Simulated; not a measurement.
# InNSc3, a composed functional: a self-consistent calculation at fixed positions

Program: an electronic-structure code (development build), plane waves with its own PAW datasets. The cell is a slab in vacuum. It was generated, and needn't be a real material.

## Input

Lengths are in Å, energies in eV and positions fractional. Keys for the starting density, mixing and convergence are left out.

```yaml
crystal:
  lattice:
    - [4.537251, 0.0, 0.0]
    - [0.008411, 6.383698, 0.0]
    - [0.0, 0.0, 18.74556976]
  atoms:
    - { symbol: In, position: [0.988743, 0.885575, 0.45344047] }
    - { symbol: "N", position: [0.511527, 0.370874, 0.45514558] }
    - { symbol: Sc, position: [0.522519, 0.114762, 0.54655953] }
    - { symbol: Sc, position: [0.993334, 0.371846, 0.45705617] }
    - { symbol: Sc, position: [0.506242, 0.634714, 0.53940614] }
kpoints:
  mp_grid: { grid: [4, 3, 1], shift: [0.0, 0.5, 0.0] }
magnetization:
  spin_polarized: false
scf:
  occupations: { method: fermi_dirac }
  lower_state_search: "off"
hamiltonian:
  pseudopotentials: { kind: paw }
  xc: { exchange: { pbe: 0.6, slater: 0.4 }, correlation: pbe }
efield:
  axis: 3
  dipole_correction: true
  amplitude: -0.012
basis:
  ecutwfc: 420
```

## Result

- Free energy: -12219.4161 eV per cell, -2443.8832 eV per atom (its zero depends on the PAW datasets)
- Energy extrapolated to zero smearing: -12219.3106 eV per cell
- Valence electrons: 51
- k-points at the start of the run: 7
- Spin: not polarised

Electrons near each atom are the smooth valence density's integral over a sphere (radii in Å: In 1.40, N 1.02, Sc 1.40). The spheres may overlap, only waves up to 11 Å⁻¹ are summed, and the values aren't ionic charges.

| Atom | Electrons |
|---|---|
| In 1 | 11.42 |
| N 2 | 4.63 |
| Sc 3 | 9.37 |
| Sc 4 | 9.47 |
| Sc 5 | 9.39 |

Long-wave Fourier components of the smooth valence density, as its integral over the cell times exp(-iG·r), in electrons:

| h k l | d, Å | Re | Im |
|---|---|---|---|
| 0 0 1 | 18.746 | -48.2 | -2.21 |
| 0 0 2 | 9.373 | 40.6 | 4.14 |
| 0 1 0 | 6.384 | -0.36 | -1.83 |
| 0 0 3 | 6.248 | -29.9 | -5.46 |
| 0 1 1 | 6.043 | 0.00 | 2.33 |
| 0 1 -1 | 6.043 | 0.96 | 1.13 |
| 0 1 2 | 5.276 | 0.21 | -2.57 |
| 0 1 -2 | 5.276 | -1.77 | -0.26 |
| 0 0 4 | 4.686 | 18.1 | 5.97 |
| 1 0 0 | 4.537 | -2.36 | 2.87 |
| 0 1 3 | 4.465 | -0.37 | 2.52 |
| 0 1 -3 | 4.465 | 2.68 | -0.66 |
| 1 0 1 | 4.410 | 2.32 | -10.4 |
| 1 0 -1 | 4.410 | 2.34 | 4.93 |

This state isn't known to be the ground state.
